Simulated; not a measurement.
# SnMnNi2, PBE: a self-consistent calculation at fixed positions

Program: an electronic-structure code (development build), plane waves with its own PAW datasets. The cell is a known structure type with other elements put in, then strained and with its atoms displaced. It was generated, and needn't be a real material.

## Input

Lengths are in Å, energies in eV and positions fractional. Keys for the starting density, mixing and convergence are left out.

```yaml
crystal:
  lattice:
    - [-0.002605, 3.090925, 3.087332]
    - [3.047921, 0.011391, 3.073337]
    - [3.07382, 3.102829, -0.014508]
  atoms:
    - { symbol: Sn, position: [0.49228, 0.519237, 0.448119] }
    - { symbol: Mn, position: [0.009111, 0.948487, 0.025685] }
    - { symbol: Ni, position: [0.269499, 0.270108, 0.208113] }
    - { symbol: Ni, position: [0.684202, 0.754821, 0.742542] }
kpoints:
  mp_grid: { grid: [5, 5, 5], shift: [0.5, 0.5, 0.0] }
magnetization:
  spin_polarized: false
scf:
  occupations: { method: fermi_dirac }
  lower_state_search: "off"
hamiltonian:
  pseudopotentials: { kind: paw }
  xc: pbe
basis:
  ecutwfc: 420
```

## Result

- Free energy: -21601.4195 eV per cell, -5400.3549 eV per atom (its zero depends on the PAW datasets)
- Energy extrapolated to zero smearing: -21601.2721 eV per cell
- Valence electrons: 65
- k-points at the start of the run: 63
- Spin: not polarised

Electrons near each atom are the smooth valence density's integral over a sphere (radii in Å: Sn 1.40, Mn 1.40, Ni 1.38). The spheres may overlap, only waves up to 11 Å⁻¹ are summed, and the values aren't ionic charges.

| Atom | Electrons |
|---|---|
| Sn 1 | 12.45 |
| Mn 2 | 14.43 |
| Ni 3 | 17.71 |
| Ni 4 | 17.72 |

Long-wave Fourier components of the smooth valence density, as its integral over the cell times exp(-iG·r), in electrons:

| h k l | d, Å | Re | Im |
|---|---|---|---|
| 0 0 1 | 3.577 | 5.61 | -4.36 |
| 1 0 0 | 3.558 | -5.57 | -2.24 |
| 1 1 1 | 3.554 | 8.28 | 0.20 |
| 0 1 0 | 3.537 | 0.20 | 4.87 |
| 1 0 1 | 3.091 | -7.98 | -7.38 |
| 1 1 0 | 3.087 | -7.67 | 0.44 |
| 0 1 1 | 3.062 | -8.89 | 1.30 |
| 0 1 -1 | 2.185 | 34.0 | -3.84 |
| 2 1 1 | 2.184 | 32.3 | 9.28 |
| 1 0 -1 | 2.184 | 34.6 | -0.94 |
| 1 1 2 | 2.184 | 33.7 | 10.9 |
| 1 -1 0 | 2.167 | 34.4 | 2.81 |
| 1 2 1 | 2.164 | 34.4 | 7.20 |
| 1 0 2 | 1.868 | 3.77 | -5.20 |

This state isn't known to be the ground state.
